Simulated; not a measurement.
# CaSe, r2SCAN: a self-consistent calculation at fixed positions

Program: an electronic-structure code (development build), plane waves with its own PAW datasets. The cell is a known structure type with other elements put in, then strained and with its atoms displaced. It was generated, and needn't be a real material.

## Input

Lengths are in Å, energies in eV and positions fractional. Keys for the starting density, mixing and convergence are left out.

```yaml
crystal:
  lattice:
    - [0.029361, 3.15532, 3.197001]
    - [3.210105, -0.017851, 3.244213]
    - [3.139867, 3.132294, 0.052387]
  atoms:
    - { symbol: Ca, position: [0.992286, 0.982074, 0.998868] }
    - { symbol: Se, position: [0.565958, 0.495227, 0.443298] }
kpoints:
  mp_grid: { grid: [5, 5, 5], shift: [0.0, 0.0, 0.5] }
magnetization:
  spin_polarized: false
scf:
  occupations: { method: fermi_dirac }
  lower_state_search: "off"
hamiltonian:
  pseudopotentials: { kind: paw }
  xc: r2scan
basis:
  ecutwfc: 500
```

## Result

- Free energy: -7304.1074 eV per cell, -3652.0537 eV per atom (its zero depends on the PAW datasets)
- Energy extrapolated to zero smearing: -7304.1074 eV per cell
- Valence electrons: 26
- k-points at the start of the run: 63
- Spin: not polarised

Electrons near each atom are the smooth valence density's integral over a sphere (radii in Å: Ca 1.40, Se 1.40). The spheres may overlap, only waves up to 11 Å⁻¹ are summed, and the values aren't ionic charges.

| Atom | Electrons |
|---|---|
| Ca 1 | 8.27 |
| Se 2 | 15.05 |

Long-wave Fourier components of the smooth valence density, as its integral over the cell times exp(-iG·r), in electrons:

| h k l | d, Å | Re | Im |
|---|---|---|---|
| 0 1 0 | 3.711 | -5.99 | 0.36 |
| 1 1 1 | 3.683 | -6.02 | 1.44 |
| 1 0 0 | 3.639 | -4.85 | 5.29 |
| 0 0 1 | 3.603 | -5.09 | -4.24 |
| 1 1 0 | 3.193 | 16.3 | -3.34 |
| 0 1 1 | 3.159 | 16.2 | 4.96 |
| 1 0 1 | 3.152 | 17.1 | -0.34 |
| 1 2 1 | 2.282 | 12.9 | 1.20 |
| 1 -1 0 | 2.246 | 12.0 | -3.98 |
| 2 1 1 | 2.246 | 11.9 | -2.79 |
| 0 1 -1 | 2.241 | 12.3 | -2.32 |
| 1 1 2 | 2.217 | 12.1 | 3.47 |
| 1 0 -1 | 2.211 | 10.2 | -5.75 |
| 1 2 0 | 1.940 | -3.65 | 3.49 |

This state isn't known to be the ground state.
